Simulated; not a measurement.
# B2O6Ba2Na2, PBEsol: a self-consistent calculation at fixed positions

Program: an electronic-structure code (development build), plane waves with its own PAW datasets. The cell is strained, with displaced atoms. It was generated, and needn't be a real material.

## Input

Lengths are in Å, energies in eV and positions fractional. Keys for the starting density, mixing and convergence are left out.

```yaml
crystal:
  lattice:
    - [4.929977, 2.884837, -0.030303]
    - [4.893853, -2.822731, 0.007816]
    - [1.001092, 0.048036, -6.289747]
  atoms:
    - { symbol: B, position: [0.827106, 0.833335, 0.757069] }
    - { symbol: B, position: [0.165899, 0.161117, 0.237548] }
    - { symbol: O, position: [0.708316, 0.703951, 0.681608] }
    - { symbol: O, position: [0.298073, 0.293838, 0.328083] }
    - { symbol: Ba, position: [0.167278, 0.163398, 0.757527] }
    - { symbol: Ba, position: [0.83216, 0.833054, 0.247185] }
    - { symbol: O, position: [0.682618, 0.102943, 0.787122] }
    - { symbol: O, position: [0.888787, 0.31219, 0.206818] }
    - { symbol: O, position: [0.319876, 0.890838, 0.212889] }
    - { symbol: O, position: [0.10625, 0.684614, 0.792822] }
    - { symbol: Na, position: [0.489094, 0.50084, 0.005325] }
    - { symbol: Na, position: [0.499942, 0.497924, 0.509603] }
kpoints:
  mp_grid: { grid: [4, 4, 3], shift: [0.0, 0.5, 0.0] }
magnetization:
  spin_polarized: false
scf:
  occupations: { method: fermi_dirac }
  lower_state_search: "off"
hamiltonian:
  pseudopotentials: { kind: paw }
  xc: pbesol
basis:
  ecutwfc: 420
```

## Result

- Free energy: -18362.3310 eV per cell, -1530.1943 eV per atom (its zero depends on the PAW datasets)
- Energy extrapolated to zero smearing: -18362.3310 eV per cell
- Valence electrons: 80
- k-points at the start of the run: 24
- Spin: not polarised

Electrons near each atom are the smooth valence density's integral over a sphere (radii in Å: B 1.15, O 0.95, Ba 1.40, Na 1.40). The spheres may overlap, only waves up to 11 Å⁻¹ are summed, and the values aren't ionic charges.

| Atom | Electrons |
|---|---|
| B 1 | 5.33 |
| B 2 | 4.95 |
| O 3 | 5.81 |
| O 4 | 5.70 |
| Ba 5 | 7.35 |
| Ba 6 | 7.35 |
| O 7 | 5.83 |
| O 8 | 5.77 |
| O 9 | 5.83 |
| O 10 | 5.77 |
| Na 11 | 8.32 |
| Na 12 | 8.29 |

Long-wave Fourier components of the smooth valence density, as its integral over the cell times exp(-iG·r), in electrons:

| h k l | d, Å | Re | Im |
|---|---|---|---|
| 0 0 1 | 6.287 | 1.42 | 0.39 |
| 1 0 0 | 4.941 | -6.41 | -0.27 |
| 0 1 0 | 4.896 | -5.78 | 0.14 |
| 1 1 0 | 4.849 | 3.52 | 0.71 |
| 1 1 1 | 4.175 | -3.15 | -0.37 |
| 1 0 1 | 4.072 | -2.93 | -0.30 |
| 0 1 1 | 3.999 | -3.47 | 0.05 |
| 0 1 -1 | 3.740 | 8.45 | 0.48 |
| 1 0 -1 | 3.721 | 8.71 | -0.44 |
| 1 1 -1 | 3.574 | 13.6 | 0.34 |
| 0 0 2 | 3.143 | -18.7 | -0.81 |
| 1 -1 0 | 2.853 | 14.4 | 0.29 |
| 1 1 2 | 2.853 | 5.87 | -1.03 |
| 2 1 0 | 2.825 | -15.9 | -1.14 |

This state isn't known to be the ground state.
